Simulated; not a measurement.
# F14I2, r2SCAN: a self-consistent calculation at fixed positions

Program: an electronic-structure code (development build), plane waves with its own PAW datasets. The cell is strained, with displaced atoms. It was generated, and needn't be a real material.

## Input

Lengths are in Å, energies in eV and positions fractional. Keys for the starting density, mixing and convergence are left out.

```yaml
crystal:
  lattice:
    - [-8.735711, -0.02635, -0.017755]
    - [-0.007134, -4.440226, 3.054335]
    - [0.019608, 4.479005, 3.110356]
  atoms:
    - { symbol: F, position: [0.929753, 0.1518, 0.340857] }
    - { symbol: F, position: [0.065857, 0.359512, 0.157388] }
    - { symbol: F, position: [0.56843, 0.663533, 0.827307] }
    - { symbol: F, position: [0.424638, 0.835558, 0.664489] }
    - { symbol: I, position: [0.012401, 0.000196, 0.006725] }
    - { symbol: I, position: [0.506835, 0.493794, 0.502341] }
    - { symbol: F, position: [0.165016, 0.924724, 0.168652] }
    - { symbol: F, position: [0.833992, 0.162103, 0.91992] }
    - { symbol: F, position: [0.329617, 0.42955, 0.663534] }
    - { symbol: F, position: [0.66351, 0.658989, 0.412084] }
    - { symbol: F, position: [0.997345, 0.313112, 0.293263] }
    - { symbol: F, position: [0.501581, 0.794691, 0.795437] }
    - { symbol: F, position: [0.885601, 0.930789, 0.249188] }
    - { symbol: F, position: [0.114977, 0.271436, 0.940158] }
    - { symbol: F, position: [0.618118, 0.439175, 0.757461] }
    - { symbol: F, position: [0.389955, 0.783417, 0.425611] }
kpoints:
  mp_grid: { grid: [2, 4, 4], shift: [0.5, 0.5, 0.0] }
magnetization:
  spin_polarized: false
scf:
  occupations: { method: fermi_dirac }
  lower_state_search: "off"
hamiltonian:
  pseudopotentials: { kind: paw }
  xc: r2scan
basis:
  ecutwfc: 500
```

## Result

- Free energy: -26247.3851 eV per cell, -1640.4616 eV per atom (its zero depends on the PAW datasets)
- Energy extrapolated to zero smearing: -26247.3550 eV per cell
- Valence electrons: 132
- k-points at the start of the run: 16
- Spin: not polarised

Electrons near each atom are the smooth valence density's integral over a sphere (radii in Å: F 0.96, I 1.40). The spheres may overlap, only waves up to 11 Å⁻¹ are summed, and the values aren't ionic charges.

| Atom | Electrons |
|---|---|
| F 1 | 8.66 |
| F 2 | 9.19 |
| F 3 | 9.74 |
| F 4 | 8.89 |
| I 5 | 17.51 |
| I 6 | 17.56 |
| F 7 | 6.92 |
| F 8 | 6.80 |
| F 9 | 6.81 |
| F 10 | 6.86 |
| F 11 | 9.36 |
| F 12 | 10.33 |
| F 13 | 7.58 |
| F 14 | 7.61 |
| F 15 | 7.62 |
| F 16 | 7.29 |

Long-wave Fourier components of the smooth valence density, as its integral over the cell times exp(-iG·r), in electrons:

| h k l | d, Å | Re | Im |
|---|---|---|---|
| 1 0 0 | 8.736 | 0.20 | -0.36 |
| 0 0 1 | 5.101 | 0.17 | -0.89 |
| 0 1 0 | 5.041 | -0.93 | 0.58 |
| 0 1 -1 | 4.459 | 36.8 | 1.08 |
| 1 0 -1 | 4.418 | 39.3 | 36.9 |
| 1 0 1 | 4.392 | 39.5 | -39.3 |
| 2 0 0 | 4.368 | 43.3 | -2.76 |
| 1 1 0 | 4.367 | 37.1 | -38.5 |
| 1 -1 0 | 4.366 | 36.0 | 35.4 |
| 1 1 -1 | 3.981 | -2.46 | -0.49 |
| 1 -1 1 | 3.962 | 0.63 | 1.80 |
| 2 0 -1 | 3.329 | -2.64 | -14.9 |
| 2 0 1 | 3.307 | 2.32 | -17.5 |
| 2 1 0 | 3.301 | -2.95 | 17.7 |

This state isn't known to be the ground state.
